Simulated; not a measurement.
# Cd2Cr2N7O, r2SCAN: a self-consistent calculation at fixed positions

Program: an electronic-structure code (development build), plane waves with its own PAW datasets. The cell is a crystal's, with a point defect. It was generated, and needn't be a real material.

## Input

Lengths are in Å, energies in eV and positions fractional. Keys for the starting density, mixing and convergence are left out.

```yaml
crystal:
  lattice:
    - [2.778034, 4.269287, -0.0233]
    - [2.698566, -4.217559, -0.027493]
    - [0.061958, -0.003329, -6.762227]
  atoms:
    - { symbol: Cd, position: [0.002424, 0.007642, 0.00185] }
    - { symbol: Cd, position: [0.998057, 0.003804, 0.499076] }
    - { symbol: Cr, position: [0.363863, 0.645722, 0.752911] }
    - { symbol: Cr, position: [0.640325, 0.354592, 0.251195] }
    - { symbol: "N", position: [0.232873, 0.752167, 0.969937] }
    - { symbol: "N", position: [0.756051, 0.23095, 0.470949] }
    - { symbol: "N", position: [0.764855, 0.24301, 0.037255] }
    - { symbol: "N", position: [0.252683, 0.768924, 0.525871] }
    - { symbol: "N", position: [0.240989, 0.276474, 0.758367] }
    - { symbol: O, position: [0.750723, 0.716936, 0.241013] }
    - { symbol: "N", position: [0.280881, 0.248929, 0.255166] }
    - { symbol: "N", position: [0.716025, 0.759304, 0.743427] }
kpoints:
  mp_grid: { grid: [4, 4, 3], shift: [0.5, 0.5, 0.0] }
magnetization:
  spin_polarized: false
scf:
  occupations: { method: fermi_dirac, width: 0.0313 }
  lower_state_search: "off"
hamiltonian:
  pseudopotentials: { kind: paw }
  xc: r2scan
basis:
  ecutwfc: 500
```

## Result

- Free energy: -26549.2329 eV per cell, -2212.4361 eV per atom (its zero depends on the PAW datasets)
- Energy extrapolated to zero smearing: -26549.2188 eV per cell
- Valence electrons: 109
- k-points at the start of the run: 24
- Spin: not polarised

Electrons near each atom are the smooth valence density's integral over a sphere (radii in Å: Cd 1.40, Cr 1.40, N 1.02, O 0.95). The spheres may overlap, only waves up to 11 Å⁻¹ are summed, and the values aren't ionic charges.

| Atom | Electrons |
|---|---|
| Cd 1 | 19.16 |
| Cd 2 | 19.15 |
| Cr 3 | 15.70 |
| Cr 4 | 15.77 |
| N 5 | 4.64 |
| N 6 | 4.67 |
| N 7 | 4.70 |
| N 8 | 4.58 |
| N 9 | 4.81 |
| O 10 | 5.74 |
| N 11 | 4.84 |
| N 12 | 4.87 |

Long-wave Fourier components of the smooth valence density, as its integral over the cell times exp(-iG·r), in electrons:

| h k l | d, Å | Re | Im |
|---|---|---|---|
| 0 0 1 | 6.761 | 0.29 | -1.68 |
| 1 0 0 | 4.641 | 17.7 | 1.17 |
| 0 1 0 | 4.562 | 18.6 | -0.14 |
| 1 -1 0 | 4.243 | 28.0 | 1.58 |
| 1 0 1 | 3.853 | 21.0 | -0.98 |
| 0 1 1 | 3.810 | -19.6 | 0.18 |
| 1 0 -1 | 3.800 | -19.5 | -0.23 |
| 0 1 -1 | 3.754 | 17.7 | -0.33 |
| 1 -1 -1 | 3.596 | 23.4 | 0.93 |
| 1 -1 1 | 3.592 | -23.0 | -0.88 |
| 0 0 2 | 3.381 | 6.54 | -0.03 |
| 1 0 2 | 2.752 | 40.0 | -1.65 |
| 1 1 0 | 2.738 | 41.6 | -1.64 |
| 0 1 2 | 2.737 | 38.3 | -2.26 |

This state isn't known to be the ground state.
